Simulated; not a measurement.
# Zn4Pb3BiBa4, r2SCAN: a self-consistent calculation at fixed positions

Program: an electronic-structure code (development build), plane waves with its own PAW datasets. The cell is a crystal's, with a point defect. It was generated, and needn't be a real material.

## Input

Lengths are in Å, energies in eV and positions fractional. Keys for the starting density, mixing and convergence are left out.

```yaml
crystal:
  lattice:
    - [7.301315, 4.126657, 0.013762]
    - [-2.437979, 4.133944, -0.027594]
    - [4.911519, -0.04399, 9.659913]
  atoms:
    - { symbol: Zn, position: [0.289357, 0.366032, 0.757328] }
    - { symbol: Zn, position: [0.786901, 0.89362, 0.749085] }
    - { symbol: Zn, position: [0.213872, 0.16402, 0.277653] }
    - { symbol: Zn, position: [0.688181, 0.598691, 0.247825] }
    - { symbol: Pb, position: [0.035719, 0.651157, 0.273082] }
    - { symbol: Pb, position: [0.550237, 0.110562, 0.226779] }
    - { symbol: Pb, position: [0.451919, 0.885174, 0.766905] }
    - { symbol: Bi, position: [0.941487, 0.391735, 0.750873] }
    - { symbol: Ba, position: [0.01613, 0.022593, 0.983389] }
    - { symbol: Ba, position: [0.504507, 0.504527, 0.006967] }
    - { symbol: Ba, position: [0.264462, 0.812534, 0.493719] }
    - { symbol: Ba, position: [0.765767, 0.239906, 0.500502] }
kpoints:
  mp_grid: { grid: [3, 4, 2], shift: [0.5, 0.5, 0.5] }
magnetization:
  spin_polarized: false
scf:
  occupations: { method: fermi_dirac }
  lower_state_search: "off"
hamiltonian:
  pseudopotentials: { kind: paw }
  xc: r2scan
basis:
  ecutwfc: 500
```

## Result

- Free energy: -85340.4425 eV per cell, -7111.7035 eV per atom (its zero depends on the PAW datasets)
- Energy extrapolated to zero smearing: -85340.3451 eV per cell
- Valence electrons: 145
- k-points at the start of the run: 12
- Spin: not polarised

Electrons near each atom are the smooth valence density's integral over a sphere (radii in Å: Zn 1.40, Pb 1.40, Bi 1.40, Ba 1.40). The spheres may overlap, only waves up to 11 Å⁻¹ are summed, and the values aren't ionic charges.

| Atom | Electrons |
|---|---|
| Zn 1 | 11.13 |
| Zn 2 | 11.19 |
| Zn 3 | 11.18 |
| Zn 4 | 11.15 |
| Pb 5 | 12.13 |
| Pb 6 | 12.25 |
| Pb 7 | 12.17 |
| Bi 8 | 13.00 |
| Ba 9 | 7.34 |
| Ba 10 | 7.38 |
| Ba 11 | 7.35 |
| Ba 12 | 7.36 |

Long-wave Fourier components of the smooth valence density, as its integral over the cell times exp(-iG·r), in electrons:

| h k l | d, Å | Re | Im |
|---|---|---|---|
| 0 0 1 | 9.639 | 0.05 | 1.39 |
| 1 0 1 | 7.698 | -6.26 | 4.53 |
| 1 0 0 | 7.681 | -1.06 | 1.08 |
| 1 0 2 | 5.108 | 8.72 | 4.05 |
| 1 0 -1 | 5.093 | -4.35 | -1.24 |
| 0 0 2 | 4.819 | -58.4 | 7.66 |
| 0 1 -1 | 4.669 | -2.16 | -2.90 |
| 0 1 0 | 4.644 | 1.95 | -3.45 |
| 1 -1 1 | 4.198 | -17.7 | -0.73 |
| 2 0 1 | 4.193 | -19.8 | -4.29 |
| 1 1 0 | 4.132 | -17.8 | -3.66 |
| 0 1 -2 | 3.866 | 4.96 | 0.49 |
| 1 -1 2 | 3.865 | 1.52 | 1.96 |
| 2 0 2 | 3.849 | 0.52 | -1.46 |

This state isn't known to be the ground state.
